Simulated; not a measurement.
# HgH, BLYP: a self-consistent calculation at fixed positions

Program: an electronic-structure code (development build), plane waves with its own PAW datasets. The cell is a known structure type with other elements put in, then strained and with its atoms displaced. It was generated, and needn't be a real material.

## Input

Lengths are in Å, energies in eV and positions fractional. Keys for the starting density, mixing and convergence are left out.

```yaml
crystal:
  lattice:
    - [3.22547, -0.075945, -0.076774]
    - [-0.075945, 3.211497, 0.036502]
    - [-0.076774, 0.036502, 3.31722]
  atoms:
    - { symbol: Hg, position: [0.003781, 0.972045, 0.039678] }
    - { symbol: H, position: [0.503372, 0.490542, 0.489131] }
kpoints:
  mp_grid: { grid: [6, 6, 5], shift: [0.5, 0.5, 0.5] }
magnetization:
  spin_polarized: false
scf:
  occupations: { method: methfessel_paxton, width: 0.1974 }
  lower_state_search: "off"
hamiltonian:
  pseudopotentials: { kind: paw }
  xc: blyp
basis:
  ecutwfc: 420
```

## Result

- Free energy: -13854.8802 eV per cell, -6927.4401 eV per atom (its zero depends on the PAW datasets)
- Energy extrapolated to zero smearing: -13854.8805 eV per cell
- Valence electrons: 21
- k-points at the start of the run: 90
- Spin: not polarised

Electrons near each atom are the smooth valence density's integral over a sphere (radii in Å: Hg 1.40, H 0.66). The spheres may overlap, only waves up to 11 Å⁻¹ are summed, and the values aren't ionic charges.

| Atom | Electrons |
|---|---|
| Hg 1 | 18.42 |
| H 2 | 0.50 |

Long-wave Fourier components of the smooth valence density, as its integral over the cell times exp(-iG·r), in electrons:

| h k l | d, Å | Re | Im |
|---|---|---|---|
| 0 0 1 | 3.314 | 12.3 | -3.38 |
| 1 0 0 | 3.220 | 12.5 | -0.30 |
| 0 1 0 | 3.208 | 12.3 | 2.26 |
| 1 0 -1 | 2.365 | 10.1 | 2.15 |
| 0 1 1 | 2.329 | 10.1 | -0.64 |
| 1 -1 0 | 2.328 | 9.95 | -1.95 |
| 0 1 -1 | 2.281 | 9.05 | 3.86 |
| 1 0 1 | 2.258 | 9.40 | -2.47 |
| 1 1 0 | 2.222 | 9.43 | 1.39 |
| 1 -1 -1 | 1.950 | 7.11 | 0.43 |
| 1 -1 1 | 1.863 | 5.91 | -3.01 |
| 1 1 -1 | 1.861 | 6.04 | 2.71 |
| 1 1 1 | 1.831 | 6.38 | -0.69 |
| 0 0 2 | 1.657 | 5.07 | -2.58 |

This state isn't known to be the ground state.
